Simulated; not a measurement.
# MgPdLiGa, PBE: a self-consistent calculation at fixed positions

Program: an electronic-structure code (development build), plane waves with its own PAW datasets. The cell is a known structure type with other elements put in, then strained and with its atoms displaced. It was generated, and needn't be a real material.

## Input

Lengths are in Å, energies in eV and positions fractional. Keys for the starting density, mixing and convergence are left out.

```yaml
crystal:
  lattice:
    - [-0.004258, 3.084734, 3.08702]
    - [3.079819, -0.004759, 3.087521]
    - [3.080177, 3.085592, -0.005116]
  atoms:
    - { symbol: Mg, position: [0.530117, 0.479341, 0.47576] }
    - { symbol: Pd, position: [0.269453, 0.273595, 0.22108] }
    - { symbol: Li, position: [0.725798, 0.782715, 0.732367] }
    - { symbol: Ga, position: [0.023958, 0.978377, 0.989457] }
kpoints:
  mp_grid: { grid: [5, 5, 5], shift: [0.0, 0.0, 0.0] }
magnetization:
  spin_polarized: false
scf:
  occupations: { method: fermi_dirac }
  lower_state_search: "off"
hamiltonian:
  pseudopotentials: { kind: paw }
  xc: pbe
basis:
  ecutwfc: 420
```

## Result

- Free energy: -12886.3767 eV per cell, -3221.5942 eV per atom (its zero depends on the PAW datasets)
- Energy extrapolated to zero smearing: -12886.3512 eV per cell
- Valence electrons: 44
- k-points at the start of the run: 63
- Spin: not polarised

Electrons near each atom are the smooth valence density's integral over a sphere (radii in Å: Mg 1.40, Pd 1.40, Li 1.40, Ga 1.40). The spheres may overlap, only waves up to 11 Å⁻¹ are summed, and the values aren't ionic charges.

| Atom | Electrons |
|---|---|
| Mg 1 | 9.23 |
| Pd 2 | 17.40 |
| Li 3 | 2.99 |
| Ga 4 | 12.18 |

Long-wave Fourier components of the smooth valence density, as its integral over the cell times exp(-iG·r), in electrons:

| h k l | d, Å | Re | Im |
|---|---|---|---|
| 0 0 1 | 3.566 | 4.49 | -11.4 |
| 0 1 0 | 3.566 | 0.70 | -10.6 |
| 1 0 0 | 3.565 | 0.35 | -11.1 |
| 1 1 1 | 3.558 | 3.58 | 10.8 |
| 1 1 0 | 3.090 | 3.01 | 2.74 |
| 1 0 1 | 3.087 | 2.64 | -2.26 |
| 0 1 1 | 3.082 | 2.13 | 3.66 |
| 0 1 -1 | 2.186 | 22.8 | -2.80 |
| 1 0 -1 | 2.184 | 22.4 | -6.03 |
| 1 -1 0 | 2.183 | 22.5 | -3.23 |
| 2 1 1 | 2.182 | 23.0 | -2.73 |
| 1 2 1 | 2.180 | 22.7 | 0.53 |
| 1 1 2 | 2.180 | 23.0 | 3.36 |
| 1 1 -1 | 1.864 | -1.51 | -3.85 |

This state isn't known to be the ground state.
